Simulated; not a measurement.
# Cr2Li2Ge6, PBE: a self-consistent calculation at fixed positions

Program: an electronic-structure code (development build), plane waves with its own PAW datasets. The cell is a known structure type with other elements put in, at an estimated volume. It was generated, and needn't be a real material.

## Input

Lengths are in Å, energies in eV and positions fractional. Keys for the starting density, mixing and convergence are left out.

```yaml
crystal:
  lattice:
    - [5.738408, 0.0, 0.0]
    - [-2.869204, 4.96961, 0.0]
    - [0.0, 0.0, 5.339238]
  atoms:
    - { symbol: Cr, position: [0.3333, 0.6667, 0.75] }
    - { symbol: Cr, position: [0.6666, 0.3333, 0.25] }
    - { symbol: Li, position: [0.0, 0.0, 0.0] }
    - { symbol: Li, position: [0.0, 0.0, 0.5] }
    - { symbol: Ge, position: [0.19308, 0.3862, 0.25] }
    - { symbol: Ge, position: [0.80688, 0.19308, 0.75] }
    - { symbol: Ge, position: [0.6138, 0.80688, 0.25] }
    - { symbol: Ge, position: [0.80692, 0.6138, 0.75] }
    - { symbol: Ge, position: [0.19312, 0.80692, 0.25] }
    - { symbol: Ge, position: [0.3862, 0.19312, 0.75] }
kpoints:
  mp_grid: { grid: [4, 4, 4], shift: [0.0, 0.0, 0.0] }
magnetization:
  spin_polarized: false
scf:
  occupations: { method: cold, width: 0.0157 }
  lower_state_search: "off"
hamiltonian:
  pseudopotentials: { kind: paw }
  xc: pbe
basis:
  ecutwfc: 420
```

## Result

- Free energy: -32928.2202 eV per cell, -3292.8220 eV per atom (its zero depends on the PAW datasets)
- Energy extrapolated to zero smearing: -32928.2203 eV per cell
- Valence electrons: 118
- k-points at the start of the run: 30
- Spin: not polarised

Electrons near each atom are the smooth valence density's integral over a sphere (radii in Å: Cr 1.40, Li 1.40, Ge 1.40). The spheres may overlap, only waves up to 11 Å⁻¹ are summed, and the values aren't ionic charges.

| Atom | Electrons |
|---|---|
| Cr 1 | 12.99 |
| Cr 2 | 12.99 |
| Li 3 | 3.63 |
| Li 4 | 3.63 |
| Ge 5 | 13.10 |
| Ge 6 | 13.10 |
| Ge 7 | 13.10 |
| Ge 8 | 13.10 |
| Ge 9 | 13.10 |
| Ge 10 | 13.10 |

Long-wave Fourier components of the smooth valence density, as its integral over the cell times exp(-iG·r), in electrons:

| h k l | d, Å | Re | Im |
|---|---|---|---|
| 0 1 0 | 4.970 | -8.32 | 0.00 |
| 1 0 0 | 4.970 | -8.33 | 0.00 |
| 1 -1 0 | 4.970 | -8.33 | 0.00 |
| 0 1 1 | 3.638 | 7.82 | 0.00 |
| 0 1 -1 | 3.638 | -7.82 | 0.00 |
| 1 0 1 | 3.638 | -7.83 | 0.01 |
| 1 0 -1 | 3.638 | 7.83 | -0.01 |
| 1 -1 1 | 3.638 | 7.83 | -0.01 |
| 1 -1 -1 | 3.638 | -7.83 | 0.01 |
| 1 1 0 | 2.869 | 7.49 | 0.01 |
| 1 -2 0 | 2.869 | 7.49 | 0.01 |
| 2 -1 0 | 2.869 | 7.49 | 0.01 |
| 0 0 2 | 2.670 | -67.7 | 0.00 |
| 0 2 0 | 2.485 | -28.2 | 0.00 |

This state isn't known to be the ground state.
